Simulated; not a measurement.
# In2Dy2, PBE: a self-consistent calculation at fixed positions

Program: an electronic-structure code (development build), plane waves with its own PAW datasets. The cell matches entry 2310273 of the Crystallography Open Database, at 1.040 times its volume per atom.

## Input

Lengths are in Å, energies in eV and positions fractional. Keys for the starting density, mixing and convergence are left out.

```yaml
crystal:
  lattice:
    - [3.83671902, 0.0, 0.0]
    - [0.0, 7.67343803, 0.0]
    - [0.0, 0.0, 3.83671902]
  atoms:
    - { symbol: In, position: [0.5, 0.25, 0.5] }
    - { symbol: In, position: [0.5, 0.75, 0.5] }
    - { symbol: Dy, position: [0.0, 0.0, 0.0], spin: 5.0 }
    - { symbol: Dy, position: [0.0, 0.5, 0.0], spin: 5.0 }
kpoints:
  mp_grid: { grid: [5, 3, 5], shift: [0.0, 0.0, 0.0] }
magnetization:
  spin_polarized: true
scf:
  occupations: { method: gaussian, width: 0.0204 }
hamiltonian:
  pseudopotentials: { kind: paw }
  xc: pbe
basis:
  ecutwfc: 420
```

## Result

- Free energy: -32408.3248 eV per cell, -8102.0812 eV per atom (its zero depends on the PAW datasets)
- Energy extrapolated to zero smearing: -32408.3218 eV per cell
- Valence electrons: 66
- k-points at the start of the run: 38 (the crystal's symmetry wasn't imposed)
- Spin: collinear
- Total spin moment of the cell: about 9.2 μB

Electrons near each atom are the smooth valence density's integral over a sphere (radii in Å: In 1.40, Dy 1.40). The spheres may overlap, only waves up to 11 Å⁻¹ are summed, and the values aren't ionic charges. The spin moments are the program's own, from other spheres that don't overlap.

| Atom | Electrons | Spin moment, μB |
|---|---|---|
| In 1 | 11.48 | -0.02 |
| In 2 | 11.48 | -0.02 |
| Dy 3 | 17.79 | 4.57 |
| Dy 4 | 17.79 | 4.57 |

Long-wave Fourier components of the smooth valence density, as its integral over the cell times exp(-iG·r), in electrons:

| h k l | d, Å | Re | Im |
|---|---|---|---|
| 0 0 1 | 3.837 | 11.0 | 0.00 |
| 1 0 0 | 3.837 | 10.9 | 0.00 |
| 0 2 0 | 3.837 | 10.9 | 0.00 |
| 1 0 1 | 2.713 | 37.0 | 0.00 |
| 1 0 -1 | 2.713 | 37.0 | 0.00 |
| 0 2 1 | 2.713 | 37.0 | 0.00 |
| 0 2 -1 | 2.713 | 37.0 | 0.00 |
| 1 2 0 | 2.713 | 37.0 | 0.00 |
| 1 -2 0 | 2.713 | 37.0 | 0.00 |
| 1 2 1 | 2.215 | 8.85 | 0.00 |
| 1 2 -1 | 2.215 | 8.85 | 0.00 |
| 1 -2 1 | 2.215 | 8.85 | 0.00 |
| 1 -2 -1 | 2.215 | 8.85 | 0.00 |
| 0 0 2 | 1.918 | 25.4 | 0.00 |

This state isn't known to be the ground state. An open f shell has many self-consistent states, and a run often ends in a higher one.
